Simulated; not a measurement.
# BMg2Li2Ge2, PBE: a self-consistent calculation at fixed positions

Program: an electronic-structure code (development build), plane waves with its own PAW datasets. The cell is a known structure type with other elements put in, at an estimated volume. It was generated, and needn't be a real material.

## Input

Lengths are in Å, energies in eV and positions fractional. Keys for the starting density, mixing and convergence are left out.

```yaml
crystal:
  lattice:
    - [4.211481, 0.0, 0.0]
    - [-2.10574, 3.64725, 0.0]
    - [0.0, -2.431497, 7.965275]
  atoms:
    - { symbol: B, position: [0.0, 0.0, 0.0] }
    - { symbol: Mg, position: [0.86435, 0.7287, 0.59305] }
    - { symbol: Mg, position: [0.13565, 0.2713, 0.40695] }
    - { symbol: Li, position: [0.4296, 0.8592, 0.2888] }
    - { symbol: Li, position: [0.5704, 0.1408, 0.7112] }
    - { symbol: Ge, position: [0.75706, 0.51412, 0.27118] }
    - { symbol: Ge, position: [0.24294, 0.48588, 0.72882] }
kpoints:
  mp_grid: { grid: [5, 5, 3], shift: [0.0, 0.5, 0.0] }
magnetization:
  spin_polarized: false
scf:
  occupations: { method: fermi_dirac, width: 0.043 }
  lower_state_search: "off"
hamiltonian:
  pseudopotentials: { kind: paw }
  xc: pbe
basis:
  ecutwfc: 420
```

## Result

- Free energy: -12998.2400 eV per cell, -1856.8914 eV per atom (its zero depends on the PAW datasets)
- Energy extrapolated to zero smearing: -12998.2299 eV per cell
- Valence electrons: 57
- k-points at the start of the run: 24
- Spin: not polarised

Electrons near each atom are the smooth valence density's integral over a sphere (radii in Å: B 1.15, Mg 1.40, Li 1.40, Ge 1.40). The spheres may overlap, only waves up to 11 Å⁻¹ are summed, and the values aren't ionic charges.

| Atom | Electrons |
|---|---|
| B 1 | 1.89 |
| Mg 2 | 9.32 |
| Mg 3 | 9.32 |
| Li 4 | 3.12 |
| Li 5 | 3.12 |
| Ge 6 | 13.06 |
| Ge 7 | 13.06 |

Long-wave Fourier components of the smooth valence density, as its integral over the cell times exp(-iG·r), in electrons:

| h k l | d, Å | Re | Im |
|---|---|---|---|
| 0 0 1 | 7.965 | -17.7 | 0.00 |
| 0 0 2 | 3.983 | -17.4 | 0.00 |
| 1 0 0 | 3.606 | 8.91 | 0.00 |
| 1 -1 0 | 3.606 | 8.91 | 0.00 |
| 0 1 -1 | 3.606 | 8.91 | 0.00 |
| 1 0 -1 | 3.488 | -18.9 | 0.00 |
| 1 -1 1 | 3.488 | -18.9 | 0.00 |
| 0 1 0 | 3.488 | -18.9 | 0.00 |
| 1 -1 -1 | 3.113 | 6.06 | 0.00 |
| 0 1 -2 | 3.113 | 6.05 | 0.00 |
| 1 0 1 | 3.113 | 6.06 | 0.00 |
| 1 0 -2 | 2.899 | 1.44 | 0.00 |
| 1 -1 2 | 2.899 | 1.44 | 0.00 |
| 0 1 1 | 2.899 | 1.43 | 0.00 |

This state isn't known to be the ground state.
